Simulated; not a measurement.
# N2C6H8, r2SCAN: a self-consistent calculation at fixed positions

Program: an electronic-structure code (development build), plane waves with its own PAW datasets. The system is an isolated atom, molecule or cluster in a periodic box.

## Input

Lengths are in Å, energies in eV and positions fractional. Keys for the starting density, mixing and convergence are left out.

```yaml
crystal:
  lattice:
    - [12.640114, 0.0, 0.0]
    - [0.0, 10.657151, 0.0]
    - [0.0, 0.0, 13.500461]
  atoms:
    - { symbol: "N", position: [0.434116872, 0.482649897, 0.54020351] }
    - { symbol: C, position: [0.372983245, 0.422888331, 0.48693022] }
    - { symbol: C, position: [0.409710331, 0.414972513, 0.380292068] }
    - { symbol: C, position: [0.514639662, 0.447437574, 0.364368008] }
    - { symbol: C, position: [0.567834118, 0.504931658, 0.422895561] }
    - { symbol: C, position: [0.537889985, 0.519293587, 0.521366295] }
    - { symbol: "N", position: [0.599090513, 0.602133829, 0.597800146] }
    - { symbol: C, position: [0.645406203, 0.490114847, 0.658446547] }
    - { symbol: H, position: [0.301528986, 0.399578148, 0.504073085] }
    - { symbol: H, position: [0.362620463, 0.357634121, 0.341011259] }
    - { symbol: H, position: [0.53682385, 0.428870906, 0.282313378] }
    - { symbol: H, position: [0.64784566, 0.546127937, 0.413669755] }
    - { symbol: H, position: [0.551080017, 0.642365879, 0.634536476] }
    - { symbol: H, position: [0.580095175, 0.453424314, 0.696357635] }
    - { symbol: H, position: [0.698471014, 0.531784816, 0.717686622] }
    - { symbol: H, position: [0.69190484, 0.428237962, 0.619453839] }
kpoints:
  mp_grid: { grid: [1, 1, 1], shift: [0.0, 0.0, 0.0] }
magnetization:
  spin_polarized: false
scf:
  occupations: { method: fermi_dirac }
  lower_state_search: "off"
hamiltonian:
  pseudopotentials: { kind: paw }
  xc: r2scan
basis:
  ecutwfc: 500
```

## Result

- Free energy: -2403.1282 eV per cell, -150.1955 eV per atom (its zero depends on the PAW datasets)
- Energy extrapolated to zero smearing: -2403.1282 eV per cell
- Valence electrons: 42
- k-points at the start of the run: 1
- Spin: not polarised

Electrons near each atom are the smooth valence density's integral over a sphere (radii in Å: N 1.02, C 1.06, H 0.66). The spheres may overlap, only waves up to 11 Å⁻¹ are summed, and the values aren't ionic charges.

| Atom | Electrons |
|---|---|
| N 1 | 5.63 |
| C 2 | 5.10 |
| C 3 | 4.63 |
| C 4 | 5.04 |
| C 5 | 5.11 |
| C 6 | 4.65 |
| N 7 | 5.39 |
| C 8 | 4.62 |
| H 9 | 1.06 |
| H 10 | 0.99 |
| H 11 | 0.80 |
| H 12 | 0.85 |
| H 13 | 1.24 |
| H 14 | 0.94 |
| H 15 | 0.84 |
| H 16 | 0.96 |

Long-wave Fourier components of the smooth valence density, as its integral over the cell times exp(-iG·r), in electrons:

| h k l | d, Å | Re | Im |
|---|---|---|---|
| 0 0 1 | 13.501 | -31.9 | 1.18 |
| 1 0 0 | 12.640 | -32.9 | 3.90 |
| 0 1 0 | 10.657 | -36.9 | -3.35 |
| 1 0 1 | 9.227 | 18.9 | -0.22 |
| 1 0 -1 | 9.227 | 31.8 | -1.75 |
| 0 1 1 | 8.365 | 23.4 | 1.04 |
| 0 1 -1 | 8.365 | 32.8 | 3.41 |
| 1 1 0 | 8.148 | 23.9 | -1.56 |
| 1 -1 0 | 8.148 | 34.1 | -6.15 |
| 1 1 1 | 6.976 | -8.81 | -0.63 |
| 1 1 -1 | 6.976 | -27.5 | 0.11 |
| 1 -1 1 | 6.976 | -25.3 | 1.41 |
| 1 -1 -1 | 6.976 | -28.1 | 3.37 |
| 0 0 2 | 6.750 | 11.5 | -1.00 |

This state isn't known to be the ground state.
